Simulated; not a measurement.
# Cl8I3Sb, r2SCAN: a self-consistent calculation at fixed positions

Program: an electronic-structure code (development build), plane waves with its own PAW datasets. The cell is a crystal's, with a point defect. It was generated, and needn't be a real material. It carries a charge of +1 e.

## Input

Lengths are in Å, energies in eV and positions fractional. Keys for the starting density, mixing and convergence are left out.

```yaml
crystal:
  lattice:
    - [7.207681, -0.032108, -0.103665]
    - [1.026997, 7.035995, -0.076452]
    - [0.875208, 0.008479, 7.593373]
  atoms:
    - { symbol: Cl, position: [0.514636, 0.217143, 0.903432] }
    - { symbol: I, position: [0.510823, 0.783303, 0.077345] }
    - { symbol: Cl, position: [0.860534, 0.233059, 0.503212] }
    - { symbol: Cl, position: [0.193446, 0.760542, 0.509067] }
    - { symbol: Cl, position: [0.730381, 0.683269, 0.45972] }
    - { symbol: Cl, position: [0.293077, 0.316594, 0.580351] }
    - { symbol: Sb, position: [0.00809, 0.499625, 0.533455] }
    - { symbol: I, position: [0.013491, 0.017461, 0.01695] }
    - { symbol: Cl, position: [0.631321, 0.24976, 0.198676] }
    - { symbol: I, position: [0.330268, 0.782173, 0.825556] }
    - { symbol: Cl, position: [0.151107, 0.477784, 0.200188] }
    - { symbol: Cl, position: [0.914957, 0.509324, 0.798394] }
kpoints:
  mp_grid: { grid: [3, 3, 3], shift: [0.0, 0.0, 0.5] }
magnetization:
  spin_polarized: false
scf:
  occupations: { method: fermi_dirac }
  lower_state_search: "off"
hamiltonian:
  pseudopotentials: { kind: paw }
  xc: r2scan
total_charge: 1
basis:
  ecutwfc: 500
```

## Result

- Free energy: -37756.0507 eV per cell, -3146.3376 eV per atom (its zero depends on the PAW datasets)
- Energy extrapolated to zero smearing: -37755.9555 eV per cell
- Valence electrons: 121
- k-points at the start of the run: 14
- Spin: not polarised

Electrons near each atom are the smooth valence density's integral over a sphere (radii in Å: Cl 1.28, I 1.40, Sb 1.40). The spheres may overlap, only waves up to 11 Å⁻¹ are summed, and the values aren't ionic charges.

| Atom | Electrons |
|---|---|
| Cl 1 | 5.91 |
| I 2 | 15.05 |
| Cl 3 | 6.18 |
| Cl 4 | 6.21 |
| Cl 5 | 6.21 |
| Cl 6 | 6.20 |
| Sb 7 | 13.46 |
| I 8 | 14.82 |
| Cl 9 | 5.87 |
| I 10 | 14.99 |
| Cl 11 | 6.07 |
| Cl 12 | 6.43 |

Long-wave Fourier components of the smooth valence density, as the integral over the cell of the density times exp(-iG·r), in electrons:

| h k l | d, Å | Re | Im |
|---|---|---|---|
| 0 0 1 | 7.605 | 9.55 | 7.10 |
| 1 0 0 | 7.101 | 8.23 | -11.8 |
| 0 1 0 | 7.041 | -6.92 | 15.1 |
| 1 0 1 | 5.471 | -8.41 | -0.82 |
| 1 1 0 | 5.392 | 3.84 | -14.5 |
| 0 1 -1 | 5.185 | 35.3 | 12.5 |
| 0 1 1 | 5.148 | 24.4 | 7.17 |
| 1 0 -1 | 4.949 | -30.9 | -6.81 |
| 1 -1 0 | 4.682 | -22.6 | 12.0 |
| 1 1 1 | 4.553 | 27.0 | -9.72 |
| 1 1 -1 | 4.259 | 16.2 | -12.4 |
| 1 -1 1 | 4.120 | 18.5 | -4.22 |
| 1 -1 -1 | 3.867 | 3.03 | 18.4 |
| 0 0 2 | 3.803 | 26.7 | -7.74 |

This state isn't known to be the ground state.
